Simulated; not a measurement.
# B2Pd3, a composed functional: a self-consistent calculation at fixed positions

Program: an electronic-structure code (development build), plane waves with its own PAW datasets. The cell is a known structure type with other elements put in, then strained and with its atoms displaced. It was generated, and needn't be a real material.

## Input

Lengths are in Å, energies in eV and positions fractional. Keys for the starting density, mixing and convergence are left out.

```yaml
crystal:
  lattice:
    - [3.710676, 0.033398, 0.037829]
    - [0.033398, 3.599658, 0.00423]
    - [0.037829, 0.00423, 3.916534]
  atoms:
    - { symbol: B, position: [0.999169, 0.99113, 0.994843] }
    - { symbol: B, position: [0.496363, 0.486475, 0.512029] }
    - { symbol: Pd, position: [0.013331, 0.506534, 0.503939] }
    - { symbol: Pd, position: [0.500997, 0.008532, 0.492605] }
    - { symbol: Pd, position: [0.505077, 0.508451, 0.002834] }
kpoints:
  mp_grid: { grid: [5, 5, 5], shift: [0.5, 0.0, 0.0] }
magnetization:
  spin_polarized: false
scf:
  occupations: { method: gaussian, width: 0.1598 }
  lower_state_search: "off"
hamiltonian:
  pseudopotentials: { kind: paw }
  xc: { exchange: { b88: 0.22, rpw86: 0.78 }, correlation: lyp }
basis:
  ecutwfc: 420
```

## Result

- Free energy: -21333.6871 eV per cell, -4266.7374 eV per atom (its zero depends on the PAW datasets)
- Energy extrapolated to zero smearing: -21333.6729 eV per cell
- Valence electrons: 60
- k-points at the start of the run: 63
- Spin: not polarised

Electrons near each atom are the smooth valence density's integral over a sphere (radii in Å: B 1.15, Pd 1.40). The spheres may overlap, only waves up to 11 Å⁻¹ are summed, and the values aren't ionic charges.

| Atom | Electrons |
|---|---|
| B 1 | 2.36 |
| B 2 | 5.20 |
| Pd 3 | 18.25 |
| Pd 4 | 18.40 |
| Pd 5 | 18.01 |

Long-wave Fourier components of the smooth valence density, as its integral over the cell times exp(-iG·r), in electrons:

| h k l | d, Å | Re | Im |
|---|---|---|---|
| 0 0 1 | 3.916 | -13.8 | -0.34 |
| 1 0 0 | 3.710 | -13.5 | -0.66 |
| 0 1 0 | 3.599 | -13.3 | 0.46 |
| 1 0 1 | 2.720 | -8.34 | 2.11 |
| 1 0 -1 | 2.667 | -8.30 | 0.33 |
| 0 1 1 | 2.653 | -8.27 | 0.25 |
| 0 1 -1 | 2.647 | -8.22 | 1.50 |
| 1 1 0 | 2.607 | -8.13 | 1.26 |
| 1 -1 0 | 2.560 | -8.06 | 0.04 |
| 1 1 1 | 2.186 | 24.9 | -2.23 |
| 1 1 -1 | 2.155 | 24.5 | -2.41 |
| 1 -1 1 | 2.155 | 24.5 | 0.34 |
| 1 -1 -1 | 2.131 | 24.2 | 0.12 |
| 0 0 2 | 1.958 | 22.4 | -0.02 |

This state isn't known to be the ground state.
